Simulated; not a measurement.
# Au2Li4Sb2, r2SCAN: a self-consistent calculation at fixed positions

Program: an electronic-structure code (development build), plane waves with its own PAW datasets. The cell is a crystal's, with a point defect. It was generated, and needn't be a real material.

## Input

Lengths are in Å, energies in eV and positions fractional. Keys for the starting density, mixing and convergence are left out.

```yaml
crystal:
  lattice:
    - [-6.313484, 3.15696, 3.186129]
    - [3.141215, 0.005568, 3.149506]
    - [3.152417, 3.153943, -0.005634]
  atoms:
    - { symbol: Au, position: [0.328844, 0.102836, 0.021855] }
    - { symbol: Au, position: [0.91301, 0.641097, 0.595725] }
    - { symbol: Li, position: [0.227721, 0.738567, 0.717867] }
    - { symbol: Li, position: [0.725521, 0.388066, 0.128636] }
    - { symbol: Li, position: [0.057474, 0.921021, 0.040747] }
    - { symbol: Sb, position: [0.516499, 0.469385, 0.419707] }
    - { symbol: Sb, position: [0.188909, 0.389777, 0.35862] }
    - { symbol: Li, position: [0.640343, 0.864458, 0.91243] }
kpoints:
  mp_grid: { grid: [3, 5, 5], shift: [0.0, 0.5, 0.0] }
magnetization:
  spin_polarized: false
scf:
  occupations: { method: fermi_dirac, width: 0.0185 }
  lower_state_search: "off"
hamiltonian:
  pseudopotentials: { kind: paw }
  xc: r2scan
basis:
  ecutwfc: 500
```

## Result

- Free energy: -40144.0140 eV per cell, -5018.0017 eV per atom (its zero depends on the PAW datasets)
- Energy extrapolated to zero smearing: -40144.0126 eV per cell
- Valence electrons: 80
- k-points at the start of the run: 38
- Spin: not polarised

Electrons near each atom are the smooth valence density's integral over a sphere (radii in Å: Au 1.40, Li 1.40, Sb 1.40). The spheres may overlap, only waves up to 11 Å⁻¹ are summed, and the values aren't ionic charges.

| Atom | Electrons |
|---|---|
| Au 1 | 18.20 |
| Au 2 | 17.92 |
| Li 3 | 3.55 |
| Li 4 | 2.87 |
| Li 5 | 3.94 |
| Sb 6 | 13.53 |
| Sb 7 | 13.55 |
| Li 8 | 3.00 |

Long-wave Fourier components of the smooth valence density, as the integral over the cell of the density times exp(-iG·r), in electrons:

| h k l | d, Å | Re | Im |
|---|---|---|---|
| 1 0 0 | 7.309 | -0.90 | -16.2 |
| 0 0 1 | 3.803 | -8.72 | -6.18 |
| 0 1 0 | 3.799 | -14.7 | -2.87 |
| 1 -1 -1 | 3.797 | -15.4 | 3.38 |
| 2 0 0 | 3.655 | -1.22 | 9.41 |
| 1 0 -1 | 3.648 | 1.06 | -19.0 |
| 0 1 1 | 3.639 | 16.9 | -4.08 |
| 1 -1 0 | 3.631 | 11.7 | -21.7 |
| 1 1 0 | 3.160 | -18.3 | 3.68 |
| 1 0 1 | 3.153 | -17.1 | -1.25 |
| 2 -1 -1 | 3.152 | -20.2 | 7.66 |
| 2 0 -1 | 2.904 | -4.56 | -0.02 |
| 1 1 1 | 2.898 | -3.88 | -15.4 |
| 2 -1 0 | 2.888 | -5.25 | -4.11 |

This state isn't known to be the ground state.
